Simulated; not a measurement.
# Sb2Pd4O8Li2, a composed functional: a self-consistent calculation at fixed positions

Program: an electronic-structure code (development build), plane waves with its own PAW datasets. The cell is a known structure type with other elements put in, then strained and with its atoms displaced. It was generated, and needn't be a real material.

## Input

Lengths are in Å, energies in eV and positions fractional. Keys for the starting density, mixing and convergence are left out.

```yaml
crystal:
  lattice:
    - [6.830817, 0.007982, -0.008127]
    - [0.007982, 6.765633, 0.056761]
    - [-0.005122, 0.035775, 4.289594]
  atoms:
    - { symbol: Sb, position: [0.25325, 0.25351, 0.481524] }
    - { symbol: Sb, position: [0.748994, 0.739535, 0.493549] }
    - { symbol: Pd, position: [0.002472, 0.003688, 0.007789] }
    - { symbol: Pd, position: [0.496685, 0.998003, 0.991384] }
    - { symbol: Pd, position: [0.507833, 0.490683, 0.013984] }
    - { symbol: Pd, position: [0.004923, 0.498756, 0.995915] }
    - { symbol: O, position: [0.238316, 0.983886, 0.239887] }
    - { symbol: O, position: [0.525182, 0.250395, 0.239705] }
    - { symbol: O, position: [0.241169, 0.517181, 0.246802] }
    - { symbol: O, position: [0.990726, 0.251653, 0.230604] }
    - { symbol: O, position: [0.755051, 0.011802, 0.767101] }
    - { symbol: O, position: [0.015034, 0.751261, 0.763516] }
    - { symbol: O, position: [0.751056, 0.465793, 0.759834] }
    - { symbol: O, position: [0.483403, 0.748343, 0.7622] }
    - { symbol: Li, position: [0.758936, 0.255195, 0.498422] }
    - { symbol: Li, position: [0.252066, 0.761382, 0.509837] }
kpoints:
  mp_grid: { grid: [3, 3, 4], shift: [0.5, 0.5, 0.5] }
magnetization:
  spin_polarized: false
scf:
  occupations: { method: methfessel_paxton, width: 0.0616 }
  lower_state_search: "off"
hamiltonian:
  pseudopotentials: { kind: paw }
  xc: { exchange: slater, correlation: pbe }
total_charge: 2
basis:
  ecutwfc: 420
```

## Result

- Free energy: -44523.3922 eV per cell, -2782.7120 eV per atom (its zero depends on the PAW datasets)
- Energy extrapolated to zero smearing: -44523.3918 eV per cell
- Valence electrons: 154
- k-points at the start of the run: 18
- Spin: not polarised

Electrons near each atom are the smooth valence density's integral over a sphere (radii in Å: Sb 1.40, Pd 1.40, O 0.95, Li 1.40). The spheres may overlap, only waves up to 11 Å⁻¹ are summed, and the values aren't ionic charges.

| Atom | Electrons |
|---|---|
| Sb 1 | 13.17 |
| Sb 2 | 12.97 |
| Pd 3 | 17.74 |
| Pd 4 | 17.45 |
| Pd 5 | 17.60 |
| Pd 6 | 17.72 |
| O 7 | 5.63 |
| O 8 | 5.63 |
| O 9 | 5.61 |
| O 10 | 5.66 |
| O 11 | 5.56 |
| O 12 | 5.59 |
| O 13 | 5.58 |
| O 14 | 5.58 |
| Li 15 | 3.86 |
| Li 16 | 3.76 |

Long-wave Fourier components of the smooth valence density, as its integral over the cell times exp(-iG·r), in electrons:

| h k l | d, Å | Re | Im |
|---|---|---|---|
| 1 0 0 | 6.831 | 0.79 | -0.15 |
| 0 1 0 | 6.765 | -0.97 | -1.70 |
| 1 1 0 | 4.812 | -13.3 | -1.23 |
| 1 -1 0 | 4.801 | 13.8 | -1.67 |
| 0 0 1 | 4.289 | 33.2 | -2.38 |
| 0 1 1 | 3.650 | -16.5 | -0.12 |
| 1 0 -1 | 3.636 | 18.3 | 0.44 |
| 1 0 1 | 3.628 | -17.1 | -0.18 |
| 0 1 -1 | 3.595 | 18.8 | -2.27 |
| 2 0 0 | 3.415 | 26.4 | -3.01 |
| 0 2 0 | 3.382 | 26.0 | 2.25 |
| 1 -1 -1 | 3.220 | -14.4 | 4.31 |
| 1 1 1 | 3.218 | 14.5 | -0.72 |
| 1 1 -1 | 3.186 | 14.4 | 0.55 |

This state isn't known to be the ground state.
